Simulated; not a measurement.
# BrH3Ba2, a composed functional: a self-consistent calculation at fixed positions

Program: an electronic-structure code (development build), plane waves with its own PAW datasets. The cell is a slab in vacuum. It was generated, and needn't be a real material.

## Input

Lengths are in Å, energies in eV and positions fractional. Keys for the starting density, mixing and convergence are left out.

```yaml
crystal:
  lattice:
    - [7.520603, 0.0, 0.0]
    - [0.051504, 4.510924, 0.0]
    - [0.0, 0.0, 13.509856]
  atoms:
    - { symbol: Br, position: [0.501783, 0.180551, 0.14668] }
    - { symbol: H, position: [0.149314, 0.807295, 0.249844] }
    - { symbol: H, position: [0.839311, 0.691616, 0.040316] }
    - { symbol: H, position: [0.987404, 0.300246, 0.152136] }
    - { symbol: Ba, position: [0.787616, 0.802464, 0.240822] }
    - { symbol: Ba, position: [0.178068, 0.736438, 0.04027] }
kpoints:
  mp_grid: { grid: [3, 4, 1], shift: [0.5, 0.0, 0.0] }
magnetization:
  spin_polarized: false
scf:
  occupations: { method: fermi_dirac }
  lower_state_search: "off"
hamiltonian:
  pseudopotentials: { kind: paw }
  xc: { exchange: b88, correlation: pbe }
basis:
  ecutwfc: 420
```

## Result

- Free energy: -14791.3130 eV per cell, -2465.2188 eV per atom (its zero depends on the PAW datasets)
- Energy extrapolated to zero smearing: -14791.3107 eV per cell
- Valence electrons: 30
- k-points at the start of the run: 7
- Spin: not polarised

Electrons near each atom are the smooth valence density's integral over a sphere (radii in Å: Br 1.40, H 0.66, Ba 1.40). The spheres may overlap, only waves up to 11 Å⁻¹ are summed, and the values aren't ionic charges.

| Atom | Electrons |
|---|---|
| Br 1 | 6.09 |
| H 2 | 0.57 |
| H 3 | 0.59 |
| H 4 | 0.57 |
| Ba 5 | 7.33 |
| Ba 6 | 7.32 |

Long-wave Fourier components of the smooth valence density, as the integral over the cell of the density times exp(-iG·r), in electrons:

| h k l | d, Å | Re | Im |
|---|---|---|---|
| 0 0 1 | 13.510 | 15.4 | -19.4 |
| 1 0 0 | 7.520 | 1.52 | 0.80 |
| 0 0 2 | 6.755 | -3.13 | -12.3 |
| 1 0 1 | 6.571 | 5.61 | -4.29 |
| 1 0 -1 | 6.571 | -3.88 | -5.09 |
| 1 0 2 | 5.025 | 0.43 | -7.08 |
| 1 0 -2 | 5.025 | 3.26 | -11.5 |
| 0 1 0 | 4.511 | 3.17 | 7.93 |
| 0 0 3 | 4.503 | -1.47 | 0.04 |
| 0 1 1 | 4.279 | 3.99 | 0.21 |
| 0 1 -1 | 4.279 | -3.35 | 6.80 |
| 1 1 0 | 3.888 | -1.95 | 8.73 |
| 1 0 3 | 3.864 | -1.80 | -2.49 |
| 1 0 -3 | 3.864 | 11.3 | -4.78 |

This state isn't known to be the ground state.
